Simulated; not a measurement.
# ZnPtC6N6Sb, r2SCAN: a self-consistent calculation at fixed positions

Program: an electronic-structure code (development build), plane waves with its own PAW datasets. The cell is a crystal's, with a point defect. It was generated, and needn't be a real material.

## Input

Lengths are in Å, energies in eV and positions fractional. Keys for the starting density, mixing and convergence are left out.

```yaml
crystal:
  lattice:
    - [0.212242, 5.653818, 5.932652]
    - [5.985612, 0.056065, 6.088828]
    - [5.838654, 5.663037, 0.203023]
  atoms:
    - { symbol: Zn, position: [0.510063, 0.477397, 0.490022] }
    - { symbol: Pt, position: [7.6e-05, 0.021448, 0.986867] }
    - { symbol: C, position: [0.204956, 0.198255, 0.778358] }
    - { symbol: C, position: [0.794578, 0.816257, 0.198021] }
    - { symbol: C, position: [0.808893, 0.188181, 0.197207] }
    - { symbol: C, position: [0.185995, 0.807345, 0.81476] }
    - { symbol: C, position: [0.201417, 0.792848, 0.177244] }
    - { symbol: C, position: [0.805262, 0.201407, 0.808173] }
    - { symbol: "N", position: [0.308684, 0.305113, 0.67992] }
    - { symbol: "N", position: [0.695677, 0.708458, 0.295826] }
    - { symbol: "N", position: [0.683527, 0.317817, 0.309297] }
    - { symbol: "N", position: [0.309292, 0.701145, 0.707558] }
    - { symbol: "N", position: [0.289277, 0.704503, 0.286389] }
    - { symbol: "N", position: [0.724364, 0.286749, 0.693793] }
    - { symbol: Sb, position: [0.731147, 0.766088, 0.771822] }
kpoints:
  mp_grid: { grid: [3, 3, 3], shift: [0.0, 0.5, 0.5] }
magnetization:
  spin_polarized: false
scf:
  occupations: { method: gaussian, width: 0.0222 }
  lower_state_search: "off"
hamiltonian:
  pseudopotentials: { kind: paw }
  xc: r2scan
total_charge: 1
basis:
  ecutwfc: 500
```

## Result

- Free energy: -26165.4617 eV per cell, -1744.3641 eV per atom (its zero depends on the PAW datasets)
- Energy extrapolated to zero smearing: -26165.4589 eV per cell
- Valence electrons: 98
- k-points at the start of the run: 14
- Spin: not polarised

Electrons near each atom are the smooth valence density's integral over a sphere (radii in Å: Zn 1.40, Pt 1.40, C 1.06, N 1.02, Sb 1.40). The spheres may overlap, only waves up to 11 Å⁻¹ are summed, and the values aren't ionic charges.

| Atom | Electrons |
|---|---|
| Zn 1 | 10.90 |
| Pt 2 | 16.81 |
| C 3 | 4.13 |
| C 4 | 4.17 |
| C 5 | 3.67 |
| C 6 | 4.18 |
| C 7 | 4.70 |
| C 8 | 4.76 |
| N 9 | 5.06 |
| N 10 | 5.07 |
| N 11 | 4.80 |
| N 12 | 5.03 |
| N 13 | 5.38 |
| N 14 | 5.39 |
| Sb 15 | 12.53 |

Long-wave Fourier components of the smooth valence density, as its integral over the cell times exp(-iG·r), in electrons:

| h k l | d, Å | Re | Im |
|---|---|---|---|
| 1 1 1 | 6.848 | 4.37 | -14.7 |
| 0 1 0 | 6.758 | 4.95 | 9.25 |
| 0 0 1 | 6.545 | 4.93 | 13.0 |
| 1 0 0 | 6.530 | 1.69 | 13.2 |
| 1 1 0 | 5.901 | 32.4 | -1.14 |
| 0 1 1 | 5.798 | 33.0 | 6.87 |
| 1 0 1 | 5.630 | 31.5 | 1.82 |
| 1 2 1 | 4.268 | 25.5 | -0.06 |
| 2 1 1 | 4.089 | 24.7 | -0.76 |
| 1 1 2 | 4.061 | 25.0 | 1.02 |
| 0 1 -1 | 4.058 | 24.5 | 0.17 |
| 1 -1 0 | 4.017 | 24.5 | 2.80 |
| 1 0 -1 | 4.014 | 25.5 | -0.64 |
| 2 2 1 | 3.610 | 6.94 | 5.80 |

This state isn't known to be the ground state.
